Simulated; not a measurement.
# Bi4Ru4Br4, r2SCAN with spin-orbit coupling: a self-consistent calculation at fixed positions

Program: an electronic-structure code (development build), plane waves with its own PAW datasets. The cell is a known structure type with other elements put in, then strained and with its atoms displaced. It was generated, and needn't be a real material.

## Input

Lengths are in Å, energies in eV and positions fractional. Keys for the starting density, mixing and convergence are left out.

```yaml
crystal:
  lattice:
    - [7.99669, -0.078801, 0.130714]
    - [-0.095307, 9.928274, 0.000949]
    - [0.065357, 0.000392, 3.916369]
  atoms:
    - { symbol: Bi, position: [0.151576, 0.124317, 0.262371] }
    - { symbol: Bi, position: [0.85864, 0.863992, 0.773062] }
    - { symbol: Bi, position: [0.633743, 0.363385, 0.255314] }
    - { symbol: Bi, position: [0.35805, 0.641443, 0.804333] }
    - { symbol: Ru, position: [0.759126, 0.041333, 0.244069] }
    - { symbol: Ru, position: [0.185621, 0.953314, 0.744566] }
    - { symbol: Ru, position: [0.295363, 0.467191, 0.260949] }
    - { symbol: Ru, position: [0.699282, 0.525914, 0.759901] }
    - { symbol: Br, position: [0.458298, 0.825689, 0.272604] }
    - { symbol: Br, position: [0.503742, 0.216213, 0.741767] }
    - { symbol: Br, position: [0.988257, 0.676535, 0.268267] }
    - { symbol: Br, position: [0.006798, 0.332337, 0.741973] }
kpoints:
  mp_grid: { grid: [3, 2, 5], shift: [0.0, 0.5, 0.5] }
magnetization:
  noncollinear: true
  spin_orbit: true
scf:
  occupations: { method: fermi_dirac }
hamiltonian:
  pseudopotentials: { kind: paw_fr }
  xc: r2scan
basis:
  ecutwfc: 500
```

## Result

- Free energy: -84193.2827 eV per cell, -7016.1069 eV per atom (its zero depends on the PAW datasets)
- Energy extrapolated to zero smearing: -84193.0578 eV per cell
- Valence electrons: 152
- k-points at the start of the run: 15
- Spin: spinor wavefunctions, with every site's spin moment under 0.01 μB

Electrons near each atom are the smooth valence density's integral over a sphere (radii in Å: Bi 1.40, Ru 1.40, Br 1.40). The spheres may overlap, only waves up to 11 Å⁻¹ are summed, and the values aren't ionic charges.

| Atom | Electrons |
|---|---|
| Bi 1 | 12.92 |
| Bi 2 | 12.91 |
| Bi 3 | 13.05 |
| Bi 4 | 12.97 |
| Ru 5 | 14.78 |
| Ru 6 | 15.00 |
| Ru 7 | 14.91 |
| Ru 8 | 14.96 |
| Br 9 | 6.11 |
| Br 10 | 6.19 |
| Br 11 | 6.08 |
| Br 12 | 6.04 |

Long-wave Fourier components of the smooth valence density, as its integral over the cell times exp(-iG·r), in electrons:

| h k l | d, Å | Re | Im |
|---|---|---|---|
| 0 1 0 | 9.927 | -1.24 | 0.42 |
| 1 0 0 | 7.992 | -2.97 | -1.21 |
| 1 -1 0 | 6.285 | 22.9 | -3.64 |
| 1 1 0 | 6.167 | 29.5 | 3.01 |
| 0 2 0 | 4.963 | 28.3 | 4.18 |
| 1 -2 0 | 4.254 | 11.5 | 0.49 |
| 1 2 0 | 4.180 | -9.60 | 2.07 |
| 2 0 0 | 3.996 | -31.7 | -5.58 |
| 0 0 1 | 3.915 | 2.16 | -0.48 |
| 2 -1 0 | 3.732 | 22.7 | -5.55 |
| 2 1 0 | 3.682 | -28.3 | -4.77 |
| 0 1 1 | 3.643 | -25.3 | 2.49 |
| 0 1 -1 | 3.641 | 22.6 | 4.99 |
| 1 0 1 | 3.562 | -2.81 | 5.61 |

A later search on this cell and these settings reached a lower state, so the state above isn't the ground state.
